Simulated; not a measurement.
# TmK3O8V2, PBE +U: a self-consistent calculation at fixed positions

Program: an electronic-structure code (development build), plane waves with its own PAW datasets. The cell is strained, with displaced atoms. It was generated, and needn't be a real material.

## Input

Lengths are in Å, energies in eV and positions fractional. Keys for the starting density, mixing and convergence are left out.

```yaml
crystal:
  lattice:
    - [5.61463329, 0.18980509, -0.12399095]
    - [-2.64294063, 5.03767941, 0.28401073]
    - [-0.1603442, 0.33152442, 7.50115616]
  atoms:
    - { symbol: Tm, position: [0.99141397, 0.97520655, 0.4996292] }
    - { symbol: K, position: [0.67393297, 0.33565859, 0.69390178] }
    - { symbol: K, position: [0.33076159, 0.6636862, 0.29206711] }
    - { symbol: O, position: [0.665838, 0.32733023, 0.0308229] }
    - { symbol: O, position: [0.34756904, 0.66265455, 0.96031799] }
    - { symbol: O, position: [0.17356386, 0.83512577, 0.67962756] }
    - { symbol: O, position: [0.16330253, 0.34927432, 0.66218088] }
    - { symbol: O, position: [0.64369706, 0.84060433, 0.65423035] }
    - { symbol: O, position: [0.80977945, 0.1670187, 0.32218701] }
    - { symbol: O, position: [0.35632922, 0.17649164, 0.32450118] }
    - { symbol: O, position: [0.80820094, 0.63004395, 0.33133186] }
    - { symbol: V, position: [0.65147071, 0.32683077, 0.24329633] }
    - { symbol: V, position: [0.33807749, 0.65191053, 0.74993931] }
    - { symbol: K, position: [0.0069263, 0.03589478, 0.00108631] }
kpoints:
  mp_grid: { grid: [4, 4, 3], shift: [0.5, 0.5, 0.0] }
magnetization:
  spin_polarized: false
scf:
  occupations: { method: fermi_dirac }
hamiltonian:
  pseudopotentials: { kind: paw }
  xc: pbe
  hubbard:
    projectors: all-electron-ortho-atomic
    sites:
      - { species: Tm, l: f, u_eff: 4.5 }
      - { species: V, l: d, u_eff: 4.29 }
basis:
  ecutwfc: 420
```

## Result

- Free energy: -27890.7752 eV per cell, -1992.1982 eV per atom (its zero depends on the PAW datasets)
- Energy extrapolated to zero smearing: -27890.7738 eV per cell
- Valence electrons: 124
- k-points at the start of the run: 24
- Spin: not polarised

Electrons near each atom are the smooth valence density's integral over a sphere (radii in Å: Tm 1.40, K 1.40, O 0.95, V 1.40). The spheres may overlap, only waves up to 11 Å⁻¹ are summed, and the values aren't ionic charges.

| Atom | Electrons |
|---|---|
| Tm 1 | 21.23 |
| K 2 | 7.90 |
| K 3 | 7.90 |
| O 4 | 5.80 |
| O 5 | 5.80 |
| O 6 | 5.84 |
| O 7 | 5.71 |
| O 8 | 5.79 |
| O 9 | 5.91 |
| O 10 | 5.86 |
| O 11 | 5.74 |
| V 12 | 16.10 |
| V 13 | 15.20 |
| K 14 | 7.81 |

Eigenvalues of the Hubbard occupation matrices (for one spin):

- Tm 1 4f: 0.08 1.00 1.00 1.00 1.00 1.00 1.00
- V 12 3d: 0.29 0.30 0.35 0.37 0.39
- V 13 3d: 0.27 0.30 0.35 0.36 0.39

Long-wave Fourier components of the smooth valence density, as its integral over the cell times exp(-iG·r), in electrons:

| h k l | d, Å | Re | Im |
|---|---|---|---|
| 0 0 1 | 7.473 | -23.1 | -0.50 |
| 0 1 0 | 5.109 | 6.26 | -0.31 |
| 1 0 0 | 5.060 | 4.63 | 1.47 |
| 1 -1 0 | 4.775 | 7.25 | -0.02 |
| 0 1 1 | 4.405 | -34.5 | -4.92 |
| 1 0 1 | 4.192 | 0.53 | 0.05 |
| 1 0 -1 | 4.188 | -34.1 | -3.63 |
| 1 -1 -1 | 4.184 | 1.87 | 2.51 |
| 0 1 -1 | 4.052 | 0.63 | -3.92 |
| 1 -1 1 | 3.881 | -34.0 | 2.50 |
| 0 0 2 | 3.737 | -11.8 | -1.90 |
| 0 1 2 | 3.154 | 25.5 | 1.43 |
| 1 -1 -2 | 3.068 | 28.2 | -0.69 |
| 1 0 2 | 3.008 | 29.1 | 1.67 |

This state isn't known to be the ground state.
